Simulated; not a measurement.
# Zr4, r2SCAN: a self-consistent calculation at fixed positions

Program: an electronic-structure code (development build), plane waves with its own PAW datasets. The cell is strained, with displaced atoms. It was generated, and needn't be a real material.

## Input

Lengths are in Å, energies in eV and positions fractional. Keys for the starting density, mixing and convergence are left out.

```yaml
crystal:
  lattice:
    - [4.937211, 2.839645, -0.112893]
    - [-1.614471, 2.78549, 0.007622]
    - [1.565409, 2.771181, 5.250306]
  atoms:
    - { symbol: Zr, position: [0.010425, 0.421392, 0.227477] }
    - { symbol: Zr, position: [0.56491, 0.815193, 0.244908] }
    - { symbol: Zr, position: [0.471874, 0.1747, 0.695069] }
    - { symbol: Zr, position: [0.909451, 0.63342, 0.796186] }
kpoints:
  mp_grid: { grid: [4, 6, 4], shift: [0.0, 0.5, 0.5] }
magnetization:
  spin_polarized: false
scf:
  occupations: { method: cold, width: 0.1211 }
  lower_state_search: "off"
hamiltonian:
  pseudopotentials: { kind: paw }
  xc: r2scan
basis:
  ecutwfc: 500
```

## Result

- Free energy: -16778.9058 eV per cell, -4194.7264 eV per atom (its zero depends on the PAW datasets)
- Energy extrapolated to zero smearing: -16778.9058 eV per cell
- Valence electrons: 48
- k-points at the start of the run: 48
- Spin: not polarised

Electrons near each atom are the smooth valence density's integral over a sphere (radii in Å: Zr 1.40). The spheres may overlap, only waves up to 11 Å⁻¹ are summed, and the values aren't ionic charges.

| Atom | Electrons |
|---|---|
| Zr 1 | 10.06 |
| Zr 2 | 10.19 |
| Zr 3 | 10.02 |
| Zr 4 | 10.04 |

Long-wave Fourier components of the smooth valence density, as its integral over the cell times exp(-iG·r), in electrons:

| h k l | d, Å | Re | Im |
|---|---|---|---|
| 0 0 1 | 5.300 | 1.14 | -0.87 |
| 1 0 0 | 5.099 | -0.59 | 6.44 |
| 1 0 1 | 4.934 | 6.07 | 0.28 |
| 0 1 1 | 3.084 | 0.68 | 4.49 |
| 0 1 0 | 3.077 | -4.21 | 1.78 |
| 1 0 -1 | 3.056 | 4.17 | 2.46 |
| 1 0 2 | 2.950 | -2.23 | 1.20 |
| 2 0 1 | 2.846 | -11.5 | -1.51 |
| 1 -1 0 | 2.806 | -7.11 | -2.22 |
| 1 1 1 | 2.799 | -12.6 | -0.62 |
| 0 0 2 | 2.650 | -17.7 | -2.14 |
| 2 0 0 | 2.550 | 14.3 | 1.86 |
| 1 -1 -1 | 2.504 | -15.8 | -1.19 |
| 1 1 0 | 2.491 | -14.7 | -0.22 |

This state isn't known to be the ground state.
